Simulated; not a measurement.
# Se4SnCdCu2, r2SCAN +U: a self-consistent calculation at fixed positions

Program: an electronic-structure code (development build), plane waves with its own PAW datasets. The cell is a slab in vacuum. It was generated, and needn't be a real material.

## Input

Lengths are in Å, energies in eV and positions fractional. Keys for the starting density, mixing and convergence are left out.

```yaml
crystal:
  lattice:
    - [6.906525, 0.0, 0.0]
    - [-0.167325, -8.188729, 0.0]
    - [0.0, 0.0, 18.44660326]
  atoms:
    - { symbol: Se, position: [0.907197, 0.224262, 0.48526062] }
    - { symbol: Se, position: [0.398725, 0.978306, 0.47614485] }
    - { symbol: Se, position: [0.867722, 0.663624, 0.48541326] }
    - { symbol: Se, position: [0.451124, 0.438571, 0.46078944] }
    - { symbol: Sn, position: [0.284166, 0.205879, 0.51527806] }
    - { symbol: Cd, position: [0.221548, 0.683087, 0.52731994] }
    - { symbol: Cu, position: [0.72596, 0.96441, 0.53921056] }
    - { symbol: Cu, position: [0.732548, 0.417891, 0.52899484] }
kpoints:
  mp_grid: { grid: [3, 3, 1], shift: [0.0, 0.5, 0.0] }
magnetization:
  spin_polarized: false
scf:
  occupations: { method: gaussian, width: 0.1544 }
  lower_state_search: "off"
hamiltonian:
  pseudopotentials: { kind: paw }
  xc: r2scan
  hubbard:
    projectors: all-electron-ortho-atomic
    sites: [{ species: Cu, l: d, u_eff: 1.13 }]
efield:
  axis: 3
  dipole_correction: true
  amplitude: 0.123
basis:
  ecutwfc: 500
```

## Result

- Free energy: -49479.0577 eV per cell, -6184.8822 eV per atom (its zero depends on the PAW datasets)
- Energy extrapolated to zero smearing: -49479.0246 eV per cell
- Valence electrons: 136
- k-points at the start of the run: 5
- Spin: not polarised

Electrons near each atom are the smooth valence density's integral over a sphere (radii in Å: Se 1.40, Sn 1.40, Cd 1.40, Cu 1.40). The spheres may overlap, only waves up to 11 Å⁻¹ are summed, and the values aren't ionic charges.

| Atom | Electrons |
|---|---|
| Se 1 | 15.08 |
| Se 2 | 15.31 |
| Se 3 | 14.95 |
| Se 4 | 15.08 |
| Sn 5 | 12.54 |
| Cd 6 | 18.57 |
| Cu 7 | 18.09 |
| Cu 8 | 18.77 |

Eigenvalues of the Hubbard occupation matrices (for one spin):

- Cu 7 3d: 0.98 0.98 0.99 0.99 1.00
- Cu 8 3d: 0.94 0.97 0.98 0.99 0.99

Long-wave Fourier components of the smooth valence density, as its integral over the cell times exp(-iG·r), in electrons:

| h k l | d, Å | Re | Im |
|---|---|---|---|
| 0 0 1 | 18.447 | -132 | 3.40 |
| 0 0 2 | 9.223 | 122 | -6.58 |
| 0 1 0 | 8.189 | -6.65 | -5.65 |
| 0 1 1 | 7.484 | 4.16 | 7.68 |
| 0 1 -1 | 7.484 | 8.81 | 3.42 |
| 1 0 0 | 6.905 | -7.41 | 11.6 |
| 1 0 1 | 6.467 | 2.82 | -8.85 |
| 1 0 -1 | 6.467 | 10.8 | -13.7 |
| 0 0 3 | 6.149 | -107 | 9.32 |
| 0 1 2 | 6.123 | -1.65 | -9.13 |
| 0 1 -2 | 6.123 | -10.4 | -1.40 |
| 1 0 2 | 5.528 | 2.40 | 5.83 |
| 1 0 -2 | 5.528 | -12.8 | 14.8 |
| 1 -1 0 | 5.333 | -12.4 | -8.38 |

This state isn't known to be the ground state.
